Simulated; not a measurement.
# SeH2, r2SCAN: a self-consistent calculation at fixed positions

Program: an electronic-structure code (development build), plane waves with its own PAW datasets. The system is an isolated atom, molecule or cluster in a periodic box.

## Input

Lengths are in Å, energies in eV and positions fractional. Keys for the starting density, mixing and convergence are left out.

```yaml
crystal:
  lattice:
    - [12.006088, 0.0, 0.0]
    - [0.0, 11.931919, 0.0]
    - [0.0, 0.0, 11.372282]
  atoms:
    - { symbol: Se, position: [0.466697974, 0.451845464, 0.54232102] }
    - { symbol: H, position: [0.43351793, 0.563787304, 0.49204759] }
    - { symbol: H, position: [0.56648207, 0.436212696, 0.45767898] }
kpoints:
  mp_grid: { grid: [1, 1, 1], shift: [0.0, 0.0, 0.0] }
magnetization:
  spin_polarized: false
scf:
  occupations: { method: gaussian, width: 0.1113 }
  lower_state_search: "off"
hamiltonian:
  pseudopotentials: { kind: paw }
  xc: r2scan
basis:
  ecutwfc: 500
```

## Result

- Free energy: -5509.7556 eV per cell, -1836.5852 eV per atom (its zero depends on the PAW datasets)
- Energy extrapolated to zero smearing: -5509.7556 eV per cell
- Valence electrons: 18
- k-points at the start of the run: 1
- Spin: not polarised

Electrons near each atom are the smooth valence density's integral over a sphere (radii in Å: Se 1.40, H 0.66). The spheres may overlap, only waves up to 11 Å⁻¹ are summed, and the values aren't ionic charges.

| Atom | Electrons |
|---|---|
| Se 1 | 15.18 |
| H 2 | 0.67 |
| H 3 | 0.64 |

Long-wave Fourier components of the smooth valence density, as its integral over the cell times exp(-iG·r), in electrons:

| h k l | d, Å | Re | Im |
|---|---|---|---|
| 1 0 0 | 12.006 | -17.0 | -3.25 |
| 0 1 0 | 11.932 | -16.6 | -4.67 |
| 0 0 1 | 11.372 | -16.8 | 3.81 |
| 1 1 0 | 8.463 | 15.0 | 7.42 |
| 1 -1 0 | 8.463 | 16.4 | -1.42 |
| 1 0 1 | 8.256 | 16.7 | -0.59 |
| 1 0 -1 | 8.256 | 15.0 | 6.71 |
| 0 1 1 | 8.232 | 16.6 | 0.80 |
| 0 1 -1 | 8.232 | 14.5 | 7.91 |
| 1 1 1 | 6.790 | -15.8 | -3.82 |
| 1 1 -1 | 6.790 | -12.2 | -10.1 |
| 1 -1 1 | 6.790 | -15.1 | 4.98 |
| 1 -1 -1 | 6.790 | -15.6 | -2.37 |
| 2 0 0 | 6.003 | 14.3 | 5.84 |

This state isn't known to be the ground state.
